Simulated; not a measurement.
# PbAl3Sr, PBE: a self-consistent calculation at fixed positions

Program: an electronic-structure code (development build), plane waves with its own PAW datasets. The cell is a crystal's, with a point defect. It was generated, and needn't be a real material.

## Input

Lengths are in Å, energies in eV and positions fractional. Keys for the starting density, mixing and convergence are left out.

```yaml
crystal:
  lattice:
    - [0.06143, 4.67698, -0.113766]
    - [4.7514, 0.06143, -0.04031]
    - [2.45673, 2.511206, -6.157031]
  atoms:
    - { symbol: Pb, position: [0.786952, 0.248376, 0.475673] }
    - { symbol: Al, position: [0.224752, 0.739177, 0.520354] }
    - { symbol: Al, position: [0.388885, 0.370771, 0.201136] }
    - { symbol: Al, position: [0.614202, 0.585044, 0.800283] }
    - { symbol: Sr, position: [0.999707, 0.979844, 0.012438] }
kpoints:
  mp_grid: { grid: [4, 4, 3], shift: [0.5, 0.0, 0.0] }
magnetization:
  spin_polarized: false
scf:
  occupations: { method: methfessel_paxton, width: 0.0343 }
  lower_state_search: "off"
hamiltonian:
  pseudopotentials: { kind: paw }
  xc: pbe
basis:
  ecutwfc: 420
```

## Result

- Free energy: -17063.0714 eV per cell, -3412.6143 eV per atom (its zero depends on the PAW datasets)
- Energy extrapolated to zero smearing: -17063.0713 eV per cell
- Valence electrons: 33
- k-points at the start of the run: 24
- Spin: not polarised

Electrons near each atom are the smooth valence density's integral over a sphere (radii in Å: Pb 1.40, Al 1.40, Sr 1.40). The spheres may overlap, only waves up to 11 Å⁻¹ are summed, and the values aren't ionic charges.

| Atom | Electrons |
|---|---|
| Pb 1 | 12.10 |
| Al 2 | 1.81 |
| Al 3 | 2.05 |
| Al 4 | 1.99 |
| Sr 5 | 7.99 |

Long-wave Fourier components of the smooth valence density, as its integral over the cell times exp(-iG·r), in electrons:

| h k l | d, Å | Re | Im |
|---|---|---|---|
| 0 0 1 | 6.074 | -4.52 | -2.15 |
| 0 1 1 | 4.448 | 2.43 | 8.64 |
| 1 0 1 | 4.431 | 3.25 | -9.23 |
| 0 1 0 | 4.400 | 4.25 | -8.24 |
| 1 0 0 | 4.293 | 6.85 | 8.47 |
| 1 1 1 | 3.374 | -2.45 | 0.94 |
| 1 -1 0 | 3.289 | -2.33 | 1.05 |
| 1 0 2 | 3.134 | 4.42 | 6.54 |
| 0 1 2 | 3.106 | 7.58 | -6.98 |
| 0 1 -1 | 3.058 | 6.11 | 8.11 |
| 0 0 2 | 3.037 | 11.5 | 1.41 |
| 1 1 2 | 3.008 | 13.0 | 0.53 |
| 1 0 -1 | 2.991 | 1.97 | -6.20 |
| 1 -1 1 | 2.920 | 12.3 | -1.61 |

This state isn't known to be the ground state.
